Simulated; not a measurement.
# Si4Mg8, r2SCAN: a self-consistent calculation at fixed positions

Program: an electronic-structure code (development build), plane waves with its own PAW datasets. The cell is strained, with displaced atoms. It was generated, and needn't be a real material.

## Input

Lengths are in Å, energies in eV and positions fractional. Keys for the starting density, mixing and convergence are left out.

```yaml
crystal:
  lattice:
    - [-3.058469, 3.564742, 6.499294]
    - [3.208534, -2.972908, 6.27841]
    - [3.087445, 3.222769, 0.185475]
  atoms:
    - { symbol: Si, position: [0.992938, 0.991917, 0.95484] }
    - { symbol: Si, position: [0.017381, 0.486783, 0.478304] }
    - { symbol: Si, position: [0.484396, 0.993642, 0.514862] }
    - { symbol: Si, position: [0.507267, 0.475799, 0.997271] }
    - { symbol: Mg, position: [0.102575, 0.109058, 0.504913] }
    - { symbol: Mg, position: [0.146328, 0.613848, 0.001679] }
    - { symbol: Mg, position: [0.631878, 0.12728, 0.021132] }
    - { symbol: Mg, position: [0.627716, 0.606372, 0.542018] }
    - { symbol: Mg, position: [0.368813, 0.356752, 0.458538] }
    - { symbol: Mg, position: [0.371251, 0.848813, 0.020176] }
    - { symbol: Mg, position: [0.886158, 0.366306, 0.010324] }
    - { symbol: Mg, position: [0.857145, 0.876594, 0.530141] }
kpoints:
  mp_grid: { grid: [3, 3, 4], shift: [0.5, 0.0, 0.5] }
magnetization:
  spin_polarized: false
scf:
  occupations: { method: fermi_dirac, width: 0.1188 }
  lower_state_search: "off"
hamiltonian:
  pseudopotentials: { kind: paw }
  xc: r2scan
basis:
  ecutwfc: 500
```

## Result

- Free energy: -17968.7176 eV per cell, -1497.3931 eV per atom (its zero depends on the PAW datasets)
- Energy extrapolated to zero smearing: -17968.7025 eV per cell
- Valence electrons: 96
- k-points at the start of the run: 18
- Spin: not polarised

Electrons near each atom are the smooth valence density's integral over a sphere (radii in Å: Si 1.40, Mg 1.40). The spheres may overlap, only waves up to 11 Å⁻¹ are summed, and the values aren't ionic charges.

| Atom | Electrons |
|---|---|
| Si 1 | 3.43 |
| Si 2 | 3.36 |
| Si 3 | 3.31 |
| Si 4 | 3.46 |
| Mg 5 | 9.02 |
| Mg 6 | 8.95 |
| Mg 7 | 8.98 |
| Mg 8 | 8.93 |
| Mg 9 | 9.02 |
| Mg 10 | 8.90 |
| Mg 11 | 8.92 |
| Mg 12 | 8.91 |

Long-wave Fourier components of the smooth valence density, as the integral over the cell of the density times exp(-iG·r), in electrons:

| h k l | d, Å | Re | Im |
|---|---|---|---|
| 1 0 0 | 7.538 | 0.38 | -0.04 |
| 0 1 0 | 7.216 | -0.51 | -1.31 |
| 1 1 0 | 6.367 | 3.32 | 0.57 |
| 1 -1 0 | 4.520 | 0.19 | 3.57 |
| 0 0 1 | 4.448 | 0.52 | -0.28 |
| 1 0 1 | 3.974 | -4.42 | 0.56 |
| 2 1 0 | 3.913 | 0.74 | -2.82 |
| 0 1 1 | 3.811 | -6.17 | 1.78 |
| 1 1 1 | 3.793 | 11.8 | 1.63 |
| 1 2 0 | 3.776 | 3.44 | 1.78 |
| 2 0 0 | 3.769 | 5.31 | 0.26 |
| 0 1 -1 | 3.763 | 1.82 | -0.24 |
| 1 0 -1 | 3.702 | 2.92 | -3.69 |
| 0 2 0 | 3.608 | 6.20 | 0.93 |

This state isn't known to be the ground state.
